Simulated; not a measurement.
# Ni8Se8Tl4, PBE: a self-consistent calculation at fixed positions

Program: an electronic-structure code (development build), plane waves with its own PAW datasets. The cell is disordered. It was generated, and needn't be a real material.

## Input

Lengths are in Å, energies in eV and positions fractional. Keys for the starting density, mixing and convergence are left out.

```yaml
crystal:
  lattice:
    - [7.735187, 0.795929, 0.318544]
    - [-1.416172, 8.283715, -1.510979]
    - [-0.168308, 0.024048, 6.49573]
  atoms:
    - { symbol: Ni, position: [0.895585, 0.378115, 0.336121] }
    - { symbol: Ni, position: [0.032723, 0.943449, 0.264417] }
    - { symbol: Ni, position: [0.598397, 0.617918, 0.388223] }
    - { symbol: Ni, position: [0.691522, 0.918683, 0.336693] }
    - { symbol: Ni, position: [0.045453, 0.612255, 0.129654] }
    - { symbol: Ni, position: [0.235272, 0.789214, 0.877179] }
    - { symbol: Ni, position: [0.912586, 0.224565, 0.928517] }
    - { symbol: Ni, position: [0.579484, 0.863713, 0.71761] }
    - { symbol: Se, position: [0.917964, 0.906016, 0.868248] }
    - { symbol: Se, position: [0.02057, 0.468994, 0.728605] }
    - { symbol: Se, position: [0.351391, 0.521689, 0.637662] }
    - { symbol: Se, position: [0.92634, 0.696182, 0.519086] }
    - { symbol: Se, position: [0.529589, 0.147726, 0.596508] }
    - { symbol: Se, position: [0.525202, 0.675864, 0.007204] }
    - { symbol: Se, position: [0.643403, 0.39687, 0.058253] }
    - { symbol: Se, position: [0.679893, 0.444897, 0.669836] }
    - { symbol: Tl, position: [0.508656, 0.085228, 0.084605] }
    - { symbol: Tl, position: [0.227242, 0.246973, 0.346788] }
    - { symbol: Tl, position: [0.289992, 0.785052, 0.43458] }
    - { symbol: Tl, position: [0.27814, 0.284637, 0.88983] }
kpoints:
  mp_grid: { grid: [3, 2, 3], shift: [0.5, 0.5, 0.5] }
magnetization:
  spin_polarized: false
scf:
  occupations: { method: fermi_dirac }
  lower_state_search: "off"
hamiltonian:
  pseudopotentials: { kind: paw }
  xc: pbe
basis:
  ecutwfc: 420
```

## Result

- Free energy: -136237.4517 eV per cell, -6811.8726 eV per atom (its zero depends on the PAW datasets)
- Energy extrapolated to zero smearing: -136237.0701 eV per cell
- Valence electrons: 324
- k-points at the start of the run: 9
- Spin: not polarised

Electrons near each atom are the smooth valence density's integral over a sphere (radii in Å: Ni 1.38, Se 1.40, Tl 1.40). The spheres may overlap, only waves up to 11 Å⁻¹ are summed, and the values aren't ionic charges.

| Atom | Electrons |
|---|---|
| Ni 1 | 17.19 |
| Ni 2 | 17.12 |
| Ni 3 | 17.37 |
| Ni 4 | 17.12 |
| Ni 5 | 17.11 |
| Ni 6 | 17.15 |
| Ni 7 | 17.13 |
| Ni 8 | 17.21 |
| Se 9 | 14.81 |
| Se 10 | 14.98 |
| Se 11 | 15.01 |
| Se 12 | 14.88 |
| Se 13 | 14.87 |
| Se 14 | 14.85 |
| Se 15 | 14.97 |
| Se 16 | 14.93 |
| Tl 17 | 11.26 |
| Tl 18 | 11.25 |
| Tl 19 | 11.23 |
| Tl 20 | 11.31 |

Long-wave Fourier components of the smooth valence density, as the integral over the cell of the density times exp(-iG·r), in electrons:

| h k l | d, Å | Re | Im |
|---|---|---|---|
| 0 1 0 | 8.394 | -24.4 | 29.2 |
| 1 0 0 | 7.762 | 0.20 | 25.0 |
| 0 0 1 | 6.404 | -1.55 | 7.64 |
| 1 -1 0 | 5.913 | -14.3 | 3.23 |
| 0 1 -1 | 5.563 | 8.08 | -2.39 |
| 1 1 0 | 5.507 | 1.31 | -5.68 |
| 1 0 1 | 4.948 | 26.5 | -29.9 |
| 1 0 -1 | 4.932 | 3.94 | 8.34 |
| 0 1 1 | 4.723 | 13.0 | -23.9 |
| 1 -1 1 | 4.633 | -22.2 | -9.75 |
| 1 1 -1 | 4.418 | 39.8 | -5.71 |
| 0 2 0 | 4.197 | -6.36 | 28.3 |
| 1 -1 -1 | 4.104 | 6.19 | 17.5 |
| 1 1 1 | 3.969 | 20.6 | -2.14 |

This state isn't known to be the ground state. Spin polarisation was switched off, and a magnetic state may lie much lower.
